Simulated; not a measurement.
# Ba4Si4N8, a composed functional: a self-consistent calculation at fixed positions

Program: an electronic-structure code (development build), plane waves with its own PAW datasets. The cell is strained, with displaced atoms. It was generated, and needn't be a real material.

## Input

Lengths are in Å, energies in eV and positions fractional. Keys for the starting density, mixing and convergence are left out.

```yaml
crystal:
  lattice:
    - [5.373576, -0.069124, -0.075002]
    - [2.756845, -5.808297, -0.138961]
    - [0.101506, -0.135484, -7.671396]
  atoms:
    - { symbol: Ba, position: [0.329224, 0.327878, 0.920846] }
    - { symbol: Ba, position: [0.151852, 0.6748, 0.42246] }
    - { symbol: Ba, position: [0.656151, 0.673029, 0.0769] }
    - { symbol: Ba, position: [0.84237, 0.322995, 0.567211] }
    - { symbol: Si, position: [0.038952, 0.91474, 0.860667] }
    - { symbol: Si, position: [0.43747, 0.111167, 0.358213] }
    - { symbol: Si, position: [0.946841, 0.099441, 0.134893] }
    - { symbol: Si, position: [0.555553, 0.885131, 0.641845] }
    - { symbol: "N", position: [0.379904, 0.211879, 0.580859] }
    - { symbol: "N", position: [0.085014, 0.801912, 0.094013] }
    - { symbol: "N", position: [0.620346, 0.812819, 0.41919] }
    - { symbol: "N", position: [0.885571, 0.209243, 0.914505] }
    - { symbol: "N", position: [0.345182, 0.795393, 0.746613] }
    - { symbol: "N", position: [0.145932, 0.190331, 0.234991] }
    - { symbol: "N", position: [0.64476, 0.20215, 0.254923] }
    - { symbol: "N", position: [0.845439, 0.810909, 0.737976] }
kpoints:
  mp_grid: { grid: [4, 3, 3], shift: [0.0, 0.0, 0.0] }
magnetization:
  spin_polarized: false
scf:
  occupations: { method: fermi_dirac }
  lower_state_search: "off"
hamiltonian:
  pseudopotentials: { kind: paw }
  xc: { exchange: { slater: 0.41, b88: 0.59 }, correlation: vwn5 }
basis:
  ecutwfc: 420
```

## Result

- Free energy: -29360.7602 eV per cell, -1835.0475 eV per atom (its zero depends on the PAW datasets)
- Energy extrapolated to zero smearing: -29360.7602 eV per cell
- Valence electrons: 96
- k-points at the start of the run: 19
- Spin: not polarised

Electrons near each atom are the smooth valence density's integral over a sphere (radii in Å: Ba 1.40, Si 1.40, N 1.02). The spheres may overlap, only waves up to 11 Å⁻¹ are summed, and the values aren't ionic charges.

| Atom | Electrons |
|---|---|
| Ba 1 | 7.45 |
| Ba 2 | 7.48 |
| Ba 3 | 7.43 |
| Ba 4 | 7.46 |
| Si 5 | 5.46 |
| Si 6 | 5.89 |
| Si 7 | 6.05 |
| Si 8 | 6.02 |
| N 9 | 5.03 |
| N 10 | 5.09 |
| N 11 | 5.15 |
| N 12 | 5.14 |
| N 13 | 5.21 |
| N 14 | 5.22 |
| N 15 | 5.23 |
| N 16 | 5.22 |

Long-wave Fourier components of the smooth valence density, as the integral over the cell of the density times exp(-iG·r), in electrons:

| h k l | d, Å | Re | Im |
|---|---|---|---|
| 0 0 1 | 7.666 | -0.62 | -0.54 |
| 0 1 0 | 5.770 | 7.25 | -0.52 |
| 1 1 0 | 4.915 | -0.43 | 0.94 |
| 1 0 0 | 4.825 | 1.35 | 0.57 |
| 0 1 1 | 4.689 | -2.47 | -0.96 |
| 0 1 -1 | 4.535 | 2.26 | -0.23 |
| 1 1 1 | 4.213 | 7.59 | -1.11 |
| 1 0 1 | 4.101 | 6.15 | -0.68 |
| 1 0 -1 | 4.066 | 5.30 | 0.14 |
| 1 1 -1 | 4.066 | 6.78 | -1.11 |
| 0 0 2 | 3.833 | 1.76 | -1.09 |
| 0 1 2 | 3.245 | -6.69 | -1.24 |
| 1 2 0 | 3.164 | -1.35 | -0.17 |
| 0 1 -2 | 3.143 | -8.53 | -0.37 |

This state isn't known to be the ground state.
